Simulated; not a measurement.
# Mg8Pr4, PBE: a self-consistent calculation at fixed positions

Program: an electronic-structure code (development build), plane waves with its own PAW datasets. The cell is disordered. It was generated, and needn't be a real material.

## Input

Lengths are in Å, energies in eV and positions fractional. Keys for the starting density, mixing and convergence are left out.

```yaml
crystal:
  lattice:
    - [6.570863, 0.133869, 0.422273]
    - [0.886136, 5.903338, -0.666238]
    - [-0.375651, 0.465734, 8.61744]
  atoms:
    - { symbol: Mg, position: [0.581145, 0.792079, 0.926451] }
    - { symbol: Mg, position: [0.125797, 0.412024, 0.608973] }
    - { symbol: Mg, position: [0.741153, 0.669207, 0.628446] }
    - { symbol: Mg, position: [0.210257, 0.605017, 0.891116] }
    - { symbol: Mg, position: [0.336199, 0.90578, 0.584776] }
    - { symbol: Mg, position: [0.791266, 0.31211, 0.105912] }
    - { symbol: Mg, position: [0.087811, 0.200059, 0.320724] }
    - { symbol: Mg, position: [0.406302, 0.183019, 0.102077] }
    - { symbol: Pr, position: [0.879774, 0.093132, 0.774064] }
    - { symbol: Pr, position: [0.561129, 0.29215, 0.460201] }
    - { symbol: Pr, position: [0.251111, 0.67842, 0.248443] }
    - { symbol: Pr, position: [0.737065, 0.790691, 0.268859] }
kpoints:
  mp_grid: { grid: [3, 3, 2], shift: [0.5, 0.5, 0.0] }
magnetization:
  spin_polarized: false
scf:
  occupations: { method: fermi_dirac }
  lower_state_search: "off"
hamiltonian:
  pseudopotentials: { kind: paw }
  xc: pbe
basis:
  ecutwfc: 420
```

## Result

- Free energy: -43122.3515 eV per cell, -3593.5293 eV per atom (its zero depends on the PAW datasets)
- Energy extrapolated to zero smearing: -43121.3332 eV per cell
- Valence electrons: 132
- k-points at the start of the run: 10
- Spin: not polarised

Electrons near each atom are the smooth valence density's integral over a sphere (radii in Å: Mg 1.40, Pr 1.40). The spheres may overlap, only waves up to 11 Å⁻¹ are summed, and the values aren't ionic charges.

| Atom | Electrons |
|---|---|
| Mg 1 | 8.96 |
| Mg 2 | 9.05 |
| Mg 3 | 9.05 |
| Mg 4 | 8.86 |
| Mg 5 | 8.90 |
| Mg 6 | 8.97 |
| Mg 7 | 9.00 |
| Mg 8 | 8.97 |
| Pr 9 | 10.44 |
| Pr 10 | 10.49 |
| Pr 11 | 10.50 |
| Pr 12 | 10.49 |

Long-wave Fourier components of the smooth valence density, as its integral over the cell times exp(-iG·r), in electrons:

| h k l | d, Å | Re | Im |
|---|---|---|---|
| 0 0 1 | 8.616 | -6.01 | -6.77 |
| 1 0 0 | 6.497 | -5.07 | 0.61 |
| 0 1 0 | 5.915 | -2.28 | 0.88 |
| 1 0 1 | 5.270 | -5.82 | 8.88 |
| 1 0 -1 | 5.109 | -0.66 | -1.80 |
| 0 1 -1 | 5.040 | 10.3 | 3.43 |
| 1 1 0 | 4.776 | -6.49 | -4.01 |
| 0 1 1 | 4.728 | -7.81 | 3.35 |
| 0 0 2 | 4.308 | -6.04 | -10.0 |
| 1 1 -1 | 4.234 | 4.32 | 7.07 |
| 1 1 1 | 4.122 | 7.23 | 4.67 |
| 1 -1 0 | 4.059 | -5.43 | 15.8 |
| 1 -1 1 | 3.771 | -18.8 | 6.01 |
| 1 0 2 | 3.645 | -17.3 | -0.27 |

This state isn't known to be the ground state.
